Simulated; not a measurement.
# Ba7I8F8, PBE: a self-consistent calculation at fixed positions

Program: an electronic-structure code (development build), plane waves with its own PAW datasets. The cell is a crystal's, with a point defect. It was generated, and needn't be a real material.

## Input

Lengths are in Å, energies in eV and positions fractional. Keys for the starting density, mixing and convergence are left out.

```yaml
crystal:
  lattice:
    - [8.956521, 4.503817, 0.020401]
    - [0.007016, 8.993602, -0.041839]
    - [0.035346, -0.035789, 7.673283]
  atoms:
    - { symbol: Ba, position: [0.131648, 0.538091, 0.159319] }
    - { symbol: Ba, position: [0.637841, 0.296269, 0.177449] }
    - { symbol: Ba, position: [0.622777, 0.832929, 0.179494] }
    - { symbol: Ba, position: [0.371163, 0.206528, 0.814849] }
    - { symbol: Ba, position: [0.364694, 0.704986, 0.830681] }
    - { symbol: Ba, position: [0.880746, 0.414386, 0.811276] }
    - { symbol: Ba, position: [0.891225, 0.923703, 0.814502] }
    - { symbol: I, position: [0.131075, 0.053602, 0.636051] }
    - { symbol: I, position: [0.106967, 0.555431, 0.648123] }
    - { symbol: I, position: [0.617298, 0.29018, 0.671593] }
    - { symbol: I, position: [0.622201, 0.808767, 0.642845] }
    - { symbol: I, position: [0.371681, 0.194187, 0.344369] }
    - { symbol: I, position: [0.369348, 0.714295, 0.373511] }
    - { symbol: I, position: [0.88486, 0.424772, 0.34168] }
    - { symbol: I, position: [0.850316, 0.949905, 0.340941] }
    - { symbol: F, position: [0.370264, 0.442052, 0.010639] }
    - { symbol: F, position: [0.363392, 0.933558, 0.006309] }
    - { symbol: F, position: [0.86111, 0.207331, 0.013965] }
    - { symbol: F, position: [0.855265, 0.682348, 0.999623] }
    - { symbol: F, position: [0.120823, 0.315421, 0.015431] }
    - { symbol: F, position: [0.123347, 0.811987, 0.997141] }
    - { symbol: F, position: [0.608003, 0.07039, 0.001766] }
    - { symbol: F, position: [0.616804, 0.568136, 0.971156] }
kpoints:
  mp_grid: { grid: [2, 3, 3], shift: [0.5, 0.0, 0.5] }
magnetization:
  spin_polarized: false
scf:
  occupations: { method: cold, width: 0.1928 }
  lower_state_search: "off"
hamiltonian:
  pseudopotentials: { kind: paw }
  xc: pbe
total_charge: -1
basis:
  ecutwfc: 420
```

## Result

- Free energy: -108245.9306 eV per cell, -4706.3448 eV per atom (its zero depends on the PAW datasets)
- Energy extrapolated to zero smearing: -108245.9694 eV per cell
- Valence electrons: 263
- k-points at the start of the run: 9
- Spin: not polarised

Electrons near each atom are the smooth valence density's integral over a sphere (radii in Å: Ba 1.40, I 1.40, F 0.96). The spheres may overlap, only waves up to 11 Å⁻¹ are summed, and the values aren't ionic charges.

| Atom | Electrons |
|---|---|
| Ba 1 | 7.46 |
| Ba 2 | 7.44 |
| Ba 3 | 7.43 |
| Ba 4 | 7.41 |
| Ba 5 | 7.44 |
| Ba 6 | 7.40 |
| Ba 7 | 7.38 |
| I 8 | 15.17 |
| I 9 | 15.22 |
| I 10 | 15.23 |
| I 11 | 15.17 |
| I 12 | 15.20 |
| I 13 | 15.11 |
| I 14 | 15.15 |
| I 15 | 15.22 |
| F 16 | 6.73 |
| F 17 | 6.69 |
| F 18 | 6.71 |
| F 19 | 6.71 |
| F 20 | 6.71 |
| F 21 | 6.70 |
| F 22 | 6.73 |
| F 23 | 6.70 |

Long-wave Fourier components of the smooth valence density, as its integral over the cell times exp(-iG·r), in electrons:

| h k l | d, Å | Re | Im |
|---|---|---|---|
| 1 0 0 | 8.953 | -6.17 | 5.04 |
| 1 1 0 | 8.042 | -8.04 | 6.39 |
| 0 1 0 | 8.031 | -2.73 | -1.41 |
| 0 0 1 | 7.673 | 6.40 | 7.21 |
| 1 0 1 | 5.853 | 2.65 | 6.32 |
| 1 0 -1 | 5.800 | -7.31 | 0.75 |
| 0 1 -1 | 5.583 | -5.53 | -2.90 |
| 1 1 -1 | 5.563 | -3.04 | -0.68 |
| 1 1 1 | 5.540 | 5.71 | 10.8 |
| 0 1 1 | 5.514 | -9.33 | -0.42 |
| 2 1 0 | 4.977 | -4.49 | 1.88 |
| 1 -1 0 | 4.969 | -14.2 | 5.57 |
| 1 2 0 | 4.497 | 14.2 | 6.41 |
| 2 0 0 | 4.476 | -2.41 | 5.13 |

This state isn't known to be the ground state.
